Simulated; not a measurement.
# Cu2Ag2S2, PBE: a self-consistent calculation at fixed positions

Program: an electronic-structure code (development build), plane waves with its own PAW datasets. The cell is a known structure type with other elements put in, at an estimated volume. It was generated, and needn't be a real material.

## Input

Lengths are in Å, energies in eV and positions fractional. Keys for the starting density, mixing and convergence are left out.

```yaml
crystal:
  lattice:
    - [3.949052, 0.0, 0.0]
    - [0.0, 3.915382, 0.0]
    - [0.0, 0.0, 6.070285]
  atoms:
    - { symbol: Cu, position: [0.25, 0.75, 0.105] }
    - { symbol: Cu, position: [0.75, 0.25, 0.895] }
    - { symbol: Ag, position: [0.25, 0.25, 0.449] }
    - { symbol: Ag, position: [0.75, 0.75, 0.551] }
    - { symbol: S, position: [0.25, 0.25, 0.873] }
    - { symbol: S, position: [0.75, 0.75, 0.127] }
kpoints:
  mp_grid: { grid: [5, 5, 3], shift: [0.0, 0.0, 0.5] }
magnetization:
  spin_polarized: false
scf:
  occupations: { method: fermi_dirac }
  lower_state_search: "off"
hamiltonian:
  pseudopotentials: { kind: paw }
  xc: pbe
basis:
  ecutwfc: 420
```

## Result

- Free energy: -30232.8444 eV per cell, -5038.8074 eV per atom (its zero depends on the PAW datasets)
- Energy extrapolated to zero smearing: -30232.8066 eV per cell
- Valence electrons: 88
- k-points at the start of the run: 18
- Spin: not polarised

Electrons near each atom are the smooth valence density's integral over a sphere (radii in Å: Cu 1.40, Ag 1.40, S 1.32). The spheres may overlap, only waves up to 11 Å⁻¹ are summed, and the values aren't ionic charges.

| Atom | Electrons |
|---|---|
| Cu 1 | 19.48 |
| Cu 2 | 19.48 |
| Ag 3 | 17.98 |
| Ag 4 | 17.98 |
| S 5 | 5.98 |
| S 6 | 5.98 |

Long-wave Fourier components of the smooth valence density, as the integral over the cell of the density times exp(-iG·r), in electrons:

| h k l | d, Å | Re | Im |
|---|---|---|---|
| 0 0 1 | 6.070 | 2.42 | 0.00 |
| 1 0 1 | 3.310 | -22.6 | 0.00 |
| 1 0 -1 | 3.310 | 22.6 | 0.00 |
| 0 1 1 | 3.290 | 14.4 | 0.00 |
| 0 1 -1 | 3.290 | -14.4 | 0.00 |
| 0 0 2 | 3.035 | 27.5 | 0.00 |
| 1 1 0 | 2.780 | -0.28 | 0.00 |
| 1 -1 0 | 2.780 | 0.28 | 0.00 |
| 1 1 1 | 2.528 | 39.2 | 0.00 |
| 1 1 -1 | 2.528 | 39.2 | 0.00 |
| 1 -1 1 | 2.528 | -39.2 | 0.00 |
| 1 -1 -1 | 2.528 | -39.2 | 0.00 |
| 1 0 2 | 2.406 | -9.32 | 0.00 |
| 1 0 -2 | 2.406 | 9.32 | 0.00 |

This state isn't known to be the ground state.
